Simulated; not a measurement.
# Fe2O4Bi3NaF6, a composed functional: a self-consistent calculation at fixed positions

Program: an electronic-structure code (development build), plane waves with its own PAW datasets. The cell is a stack of two films. It was generated, and needn't be a real material.

## Input

Lengths are in Å, energies in eV and positions fractional. Keys for the starting density, mixing and convergence are left out.

```yaml
crystal:
  lattice:
    - [5.827662, -0.007802, 0.000566]
    - [-0.007292, 5.455167, -0.018201]
    - [0.000866, -0.029779, 9.015761]
  atoms:
    - { symbol: Fe, position: [0.198563, 0.187045, 0.378303], spin: 4.0 }
    - { symbol: Fe, position: [0.163841, 0.697354, 0.162221], spin: 4.0 }
    - { symbol: O, position: [0.902301, 0.699275, 0.057746] }
    - { symbol: O, position: [0.419432, 0.693718, 0.058279] }
    - { symbol: O, position: [0.194568, 0.939929, 0.291431] }
    - { symbol: O, position: [0.19934, 0.45893, 0.28638] }
    - { symbol: Bi, position: [0.652444, 0.181038, 0.157944] }
    - { symbol: Bi, position: [0.704372, 0.705176, 0.396122] }
    - { symbol: Bi, position: [0.788671, 0.544375, 0.813366] }
    - { symbol: Na, position: [0.298777, 0.035314, 0.799677] }
    - { symbol: F, position: [0.937323, 0.814184, 0.896872] }
    - { symbol: F, position: [0.276756, 0.851477, 0.542493] }
    - { symbol: F, position: [0.108189, 0.448581, 0.729116] }
    - { symbol: F, position: [0.645606, 0.253756, 0.718129] }
    - { symbol: F, position: [0.751877, 0.724678, 0.621148] }
    - { symbol: F, position: [0.486552, 0.654236, 0.871058] }
kpoints:
  mp_grid: { grid: [3, 4, 2], shift: [0.0, 0.5, 0.0] }
magnetization:
  spin_polarized: true
scf:
  occupations: { method: fermi_dirac }
hamiltonian:
  pseudopotentials: { kind: paw }
  xc: { exchange: { rpw86: 0.56, slater: 0.44 }, correlation: lyp }
basis:
  ecutwfc: 420
```

## Result

- Free energy: -54190.1473 eV per cell, -3386.8842 eV per atom (its zero depends on the PAW datasets)
- Energy extrapolated to zero smearing: -54190.0145 eV per cell
- Valence electrons: 152
- k-points at the start of the run: 12
- Spin: collinear
- Total spin moment of the cell: about 0.8 μB

Electrons near each atom are the smooth valence density's integral over a sphere (radii in Å: Fe 1.40, O 0.95, Bi 1.40, Na 1.40, F 0.96). The spheres may overlap, only waves up to 11 Å⁻¹ are summed, and the values aren't ionic charges. The spin moments are the program's own, from other spheres that don't overlap.

| Atom | Electrons | Spin moment, μB |
|---|---|---|
| Fe 1 | 17.07 | 2.04 |
| Fe 2 | 17.46 | -1.89 |
| O 3 | 5.58 | 0.03 |
| O 4 | 5.50 | 0.04 |
| O 5 | 5.88 | 0.08 |
| O 6 | 5.73 | 0.02 |
| Bi 7 | 12.58 | 0.01 |
| Bi 8 | 12.61 | 0.00 |
| Bi 9 | 13.60 | 0.00 |
| Na 10 | 8.18 | 0.00 |
| F 11 | 6.86 | 0.05 |
| F 12 | 6.57 | 0.03 |
| F 13 | 6.67 | 0.00 |
| F 14 | 6.72 | 0.00 |
| F 15 | 6.78 | 0.00 |
| F 16 | 6.77 | 0.05 |

Long-wave Fourier components of the smooth valence density, as its integral over the cell times exp(-iG·r), in electrons:

| h k l | d, Å | Re | Im |
|---|---|---|---|
| 0 0 1 | 9.016 | 5.88 | -8.87 |
| 1 0 0 | 5.828 | 4.75 | -7.12 |
| 0 1 0 | 5.455 | -9.56 | 27.7 |
| 1 0 1 | 4.895 | -21.9 | 2.47 |
| 1 0 -1 | 4.894 | 22.2 | 12.2 |
| 0 1 -1 | 4.681 | -7.63 | 21.9 |
| 0 1 1 | 4.654 | -10.4 | 2.05 |
| 0 0 2 | 4.508 | -27.2 | 10.5 |
| 1 -1 0 | 3.988 | -0.24 | -23.7 |
| 1 1 0 | 3.977 | -11.5 | -8.16 |
| 1 -1 1 | 3.654 | -9.24 | -0.34 |
| 1 1 -1 | 3.645 | 3.16 | 27.7 |
| 1 -1 -1 | 3.640 | -29.2 | -6.54 |
| 1 1 1 | 3.632 | 34.5 | 10.7 |

This state isn't known to be the ground state.
